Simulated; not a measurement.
# Sb2Au2Na4, a composed functional: a self-consistent calculation at fixed positions

Program: an electronic-structure code (development build), plane waves with its own PAW datasets. The cell is a slab in vacuum. It was generated, and needn't be a real material.

## Input

Lengths are in Å, energies in eV and positions fractional. Keys for the starting density, mixing and convergence are left out.

```yaml
crystal:
  lattice:
    - [8.432101, 0.0, 0.0]
    - [0.901935, -5.957935, 0.0]
    - [0.0, 0.0, 20.45350709]
  atoms:
    - { symbol: Sb, position: [0.116801, 0.14057, 0.52687771] }
    - { symbol: Sb, position: [0.579466, 0.709238, 0.54381398] }
    - { symbol: Au, position: [0.589336, 0.482903, 0.43262423] }
    - { symbol: Au, position: [0.846438, 0.434061, 0.53420402] }
    - { symbol: Na, position: [0.212337, 0.608047, 0.48531763] }
    - { symbol: Na, position: [0.484959, 0.234664, 0.58442335] }
    - { symbol: Na, position: [0.794335, 0.957549, 0.44814494] }
    - { symbol: Na, position: [0.38413, 0.002393, 0.41557665] }
kpoints:
  mp_grid: { grid: [2, 3, 1], shift: [0.0, 0.5, 0.0] }
magnetization:
  spin_polarized: false
scf:
  occupations: { method: fermi_dirac }
  lower_state_search: "off"
hamiltonian:
  pseudopotentials: { kind: paw }
  xc: { exchange: pbe, correlation: lyp }
efield:
  axis: 3
  dipole_correction: true
  amplitude: -0.05
basis:
  ecutwfc: 420
```

## Result

- Free energy: -45182.0793 eV per cell, -5647.7599 eV per atom (its zero depends on the PAW datasets)
- Energy extrapolated to zero smearing: -45181.9736 eV per cell
- Valence electrons: 104
- k-points at the start of the run: 4
- Spin: not polarised

Electrons near each atom are the smooth valence density's integral over a sphere (radii in Å: Sb 1.40, Au 1.40, Na 1.40). The spheres may overlap, only waves up to 11 Å⁻¹ are summed, and the values aren't ionic charges.

| Atom | Electrons |
|---|---|
| Sb 1 | 13.07 |
| Sb 2 | 13.16 |
| Au 3 | 17.76 |
| Au 4 | 17.83 |
| Na 5 | 8.22 |
| Na 6 | 8.19 |
| Na 7 | 8.18 |
| Na 8 | 8.20 |

Long-wave Fourier components of the smooth valence density, as its integral over the cell times exp(-iG·r), in electrons:

| h k l | d, Å | Re | Im |
|---|---|---|---|
| 0 0 1 | 20.453 | -97.1 | -0.79 |
| 0 0 2 | 10.227 | 78.1 | 0.58 |
| 1 0 0 | 8.337 | -17.0 | 14.9 |
| 1 0 1 | 7.720 | 13.6 | -9.01 |
| 1 0 -1 | 7.720 | 13.7 | -18.8 |
| 0 0 3 | 6.818 | -52.0 | 1.17 |
| 1 0 2 | 6.462 | -4.50 | 2.34 |
| 1 0 -2 | 6.462 | -4.80 | 19.8 |
| 0 1 0 | 5.958 | -16.8 | -7.05 |
| 0 1 1 | 5.720 | 20.2 | 4.62 |
| 0 1 -1 | 5.720 | 12.3 | 7.44 |
| 1 0 3 | 5.278 | -7.54 | 4.05 |
| 1 0 -3 | 5.278 | -6.70 | -17.6 |
| 1 1 0 | 5.232 | 3.97 | -29.9 |

This state isn't known to be the ground state.
